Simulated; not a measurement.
# Rb2Br6W, PBE: a self-consistent calculation at fixed positions

Program: an electronic-structure code (development build), plane waves with its own PAW datasets. The cell matches entry 8104193 of the Crystallography Open Database, at 0.986 times its volume per atom.

## Input

Lengths are in Å, energies in eV and positions fractional. Keys for the starting density, mixing and convergence are left out.

```yaml
crystal:
  lattice:
    - [0.0, 5.21958, 5.21958]
    - [5.21958, 0.0, 5.21958]
    - [5.21958, 5.21958, 0.0]
  atoms:
    - { symbol: Rb, position: [0.25, 0.25, 0.25] }
    - { symbol: Rb, position: [0.75, 0.75, 0.75] }
    - { symbol: Br, position: [0.75979, 0.24021, 0.24021] }
    - { symbol: Br, position: [0.24021, 0.75979, 0.24021] }
    - { symbol: Br, position: [0.24021, 0.75979, 0.75979] }
    - { symbol: Br, position: [0.75979, 0.24021, 0.75979] }
    - { symbol: Br, position: [0.24021, 0.24021, 0.75979] }
    - { symbol: Br, position: [0.75979, 0.75979, 0.24021] }
    - { symbol: W, position: [0.0, 0.0, 0.0] }
kpoints:
  mp_grid: { grid: [3, 3, 3], shift: [0.0, 0.0, 0.0] }
magnetization:
  spin_polarized: false
scf:
  occupations: { method: fermi_dirac }
  lower_state_search: "off"
hamiltonian:
  pseudopotentials: { kind: paw }
  xc: pbe
basis:
  ecutwfc: 420
```

## Result

- Free energy: -33627.9457 eV per cell, -3736.4384 eV per atom (its zero depends on the PAW datasets)
- Energy extrapolated to zero smearing: -33627.8139 eV per cell
- Valence electrons: 74
- k-points at the start of the run: 4
- Spin: not polarised

Electrons near each atom are the smooth valence density's integral over a sphere (radii in Å: Rb 1.40, Br 1.40, W 1.40). The spheres may overlap, only waves up to 11 Å⁻¹ are summed, and the values aren't ionic charges.

| Atom | Electrons |
|---|---|
| Rb 1 | 7.44 |
| Rb 2 | 7.44 |
| Br 3 | 6.14 |
| Br 4 | 6.14 |
| Br 5 | 6.14 |
| Br 6 | 6.14 |
| Br 7 | 6.14 |
| Br 8 | 6.14 |
| W 9 | 12.37 |

Long-wave Fourier components of the smooth valence density, as its integral over the cell times exp(-iG·r), in electrons:

| h k l | d, Å | Re | Im |
|---|---|---|---|
| 0 0 1 | 6.027 | 13.7 | 0.00 |
| 0 1 0 | 6.027 | 13.7 | 0.00 |
| 1 0 0 | 6.027 | 13.7 | 0.00 |
| 1 1 1 | 6.027 | 13.7 | 0.00 |
| 0 1 1 | 5.220 | 8.28 | 0.00 |
| 1 0 1 | 5.220 | 8.28 | 0.00 |
| 1 1 0 | 5.220 | 8.28 | 0.00 |
| 0 1 -1 | 3.691 | 11.4 | 0.00 |
| 1 0 -1 | 3.691 | 11.4 | 0.00 |
| 1 1 2 | 3.691 | 11.4 | 0.00 |
| 1 2 1 | 3.691 | 11.4 | 0.00 |
| 1 -1 0 | 3.691 | 11.4 | 0.00 |
| 2 1 1 | 3.691 | 11.4 | 0.00 |
| 0 1 2 | 3.147 | 7.24 | 0.00 |

This state isn't known to be the ground state.
